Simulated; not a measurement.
# Sn7Ru2Li2, PBE: a self-consistent calculation at fixed positions

Program: an electronic-structure code (development build), plane waves with its own PAW datasets. The cell is a crystal's, with a point defect. It was generated, and needn't be a real material.

## Input

Lengths are in Å, energies in eV and positions fractional. Keys for the starting density, mixing and convergence are left out.

```yaml
crystal:
  lattice:
    - [-0.055577, 6.654519, 0.197359]
    - [6.738443, -0.055577, 0.05536]
    - [3.294772, 3.133124, -5.370892]
  atoms:
    - { symbol: Sn, position: [0.684726, 0.526975, 0.28059] }
    - { symbol: Sn, position: [0.529854, 0.028457, 0.268108] }
    - { symbol: Sn, position: [0.02466, 0.214551, 0.268274] }
    - { symbol: Sn, position: [0.78814, 0.278564, 0.735985] }
    - { symbol: Sn, position: [0.973344, 0.793223, 0.735428] }
    - { symbol: Sn, position: [0.469859, 0.970672, 0.739745] }
    - { symbol: Sn, position: [0.289185, 0.46903, 0.728353] }
    - { symbol: Ru, position: [0.252182, 0.247755, 0.504432] }
    - { symbol: Ru, position: [0.740092, 0.741462, 0.508548] }
    - { symbol: Li, position: [0.000531, 0.991674, 0.008703] }
    - { symbol: Li, position: [0.506825, 0.51462, 0.982176] }
kpoints:
  mp_grid: { grid: [3, 3, 4], shift: [0.5, 0.5, 0.0] }
magnetization:
  spin_polarized: false
scf:
  occupations: { method: fermi_dirac }
  lower_state_search: "off"
hamiltonian:
  pseudopotentials: { kind: paw }
  xc: pbe
basis:
  ecutwfc: 420
```

## Result

- Free energy: -54337.0323 eV per cell, -4939.7302 eV per atom (its zero depends on the PAW datasets)
- Energy extrapolated to zero smearing: -54336.9299 eV per cell
- Valence electrons: 136
- k-points at the start of the run: 19
- Spin: not polarised

Electrons near each atom are the smooth valence density's integral over a sphere (radii in Å: Sn 1.40, Ru 1.40, Li 1.40). The spheres may overlap, only waves up to 11 Å⁻¹ are summed, and the values aren't ionic charges.

| Atom | Electrons |
|---|---|
| Sn 1 | 12.31 |
| Sn 2 | 12.23 |
| Sn 3 | 12.25 |
| Sn 4 | 12.26 |
| Sn 5 | 12.26 |
| Sn 6 | 12.26 |
| Sn 7 | 12.29 |
| Ru 8 | 15.14 |
| Ru 9 | 15.11 |
| Li 10 | 2.83 |
| Li 11 | 2.89 |

Long-wave Fourier components of the smooth valence density, as its integral over the cell times exp(-iG·r), in electrons:

| h k l | d, Å | Re | Im |
|---|---|---|---|
| 1 0 0 | 5.842 | -5.69 | 11.0 |
| 0 1 0 | 5.787 | 3.06 | -11.6 |
| 0 1 1 | 5.698 | -9.62 | -0.25 |
| 1 0 1 | 5.539 | 12.4 | 2.50 |
| 0 0 1 | 5.489 | -31.7 | 13.0 |
| 1 -1 0 | 4.772 | 17.3 | 1.45 |
| 1 1 1 | 4.690 | 0.32 | 9.62 |
| 1 1 0 | 3.666 | -23.1 | -5.15 |
| 1 -1 -1 | 3.658 | -18.9 | 9.24 |
| 1 -1 1 | 3.548 | -17.4 | -8.48 |
| 1 1 2 | 3.474 | -5.69 | 2.11 |
| 0 2 1 | 3.369 | -0.62 | -7.48 |
| 2 0 1 | 3.322 | -1.78 | -8.99 |
| 1 0 -1 | 3.290 | -6.67 | -3.98 |

This state isn't known to be the ground state.
